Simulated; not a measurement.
# S7Sr7, a composed functional: a self-consistent calculation at fixed positions

Program: an electronic-structure code (development build), plane waves with its own PAW datasets. The cell is a slab in vacuum. It was generated, and needn't be a real material.

## Input

Lengths are in Å, energies in eV and positions fractional. Keys for the starting density, mixing and convergence are left out.

```yaml
crystal:
  lattice:
    - [4.28448, 0.0, 0.0]
    - [2.21228, -3.624061, 0.0]
    - [0.0, 0.0, 34.096857]
  atoms:
    - { symbol: S, position: [0.081636, 0.075899, 0.025161] }
    - { symbol: S, position: [0.461676, 0.389103, 0.128398] }
    - { symbol: S, position: [0.74066, 0.788025, 0.230583] }
    - { symbol: S, position: [0.088769, 0.131564, 0.333498] }
    - { symbol: S, position: [0.4191, 0.476139, 0.435486] }
    - { symbol: S, position: [0.739706, 0.871162, 0.535149] }
    - { symbol: S, position: [0.094047, 0.147879, 0.637878] }
    - { symbol: Sr, position: [0.708735, 0.805372, 0.077424] }
    - { symbol: Sr, position: [0.096066, 0.105745, 0.181707] }
    - { symbol: Sr, position: [0.395377, 0.499424, 0.281816] }
    - { symbol: Sr, position: [0.751466, 0.782406, 0.381946] }
    - { symbol: Sr, position: [0.0995, 0.160463, 0.48657] }
    - { symbol: Sr, position: [0.416416, 0.478382, 0.585417] }
    - { symbol: Sr, position: [0.744787, 0.825951, 0.689285] }
kpoints:
  mp_grid: { grid: [5, 5, 1], shift: [0.0, 0.0, 0.0] }
magnetization:
  spin_polarized: false
scf:
  occupations: { method: fermi_dirac }
  lower_state_search: "off"
hamiltonian:
  pseudopotentials: { kind: paw }
  xc:
    exchange: { pbe: { weight: 1.0, kappa: 0.858, mu: 0.1799 } }
    correlation: pbe
basis:
  ecutwfc: 420
```

## Result

- Free energy: -30933.3551 eV per cell, -2209.5254 eV per atom (its zero depends on the PAW datasets)
- Energy extrapolated to zero smearing: -30933.2461 eV per cell
- Valence electrons: 112
- k-points at the start of the run: 13
- Spin: not polarised

Electrons near each atom are the smooth valence density's integral over a sphere (radii in Å: S 1.32, Sr 1.40). The spheres may overlap, only waves up to 11 Å⁻¹ are summed, and the values aren't ionic charges.

| Atom | Electrons |
|---|---|
| S 1 | 5.03 |
| S 2 | 5.35 |
| S 3 | 5.38 |
| S 4 | 5.38 |
| S 5 | 5.34 |
| S 6 | 5.39 |
| S 7 | 5.34 |
| Sr 8 | 8.06 |
| Sr 9 | 8.05 |
| Sr 10 | 8.05 |
| Sr 11 | 8.05 |
| Sr 12 | 8.06 |
| Sr 13 | 8.06 |
| Sr 14 | 7.98 |

Long-wave Fourier components of the smooth valence density, as its integral over the cell times exp(-iG·r), in electrons:

| h k l | d, Å | Re | Im |
|---|---|---|---|
| 0 0 1 | 34.097 | -25.8 | -29.5 |
| 0 0 2 | 17.048 | 3.47 | -23.5 |
| 0 0 3 | 11.366 | 5.69 | -3.08 |
| 0 0 4 | 8.524 | -4.14 | -1.83 |
| 0 0 5 | 6.819 | -4.45 | -7.60 |
| 0 0 6 | 5.683 | 2.85 | -6.90 |
| 0 0 7 | 4.871 | -1.30 | 0.65 |
| 0 0 8 | 4.262 | -5.08 | -0.15 |
| 0 0 9 | 3.788 | -5.89 | -5.89 |
| 1 1 0 | 3.719 | -4.55 | -2.02 |
| 1 1 1 | 3.697 | -2.82 | -5.02 |
| 1 1 -1 | 3.697 | 2.55 | -0.25 |
| 1 0 0 | 3.657 | 0.23 | 2.83 |
| 1 0 1 | 3.636 | -1.42 | 2.98 |

This state isn't known to be the ground state.
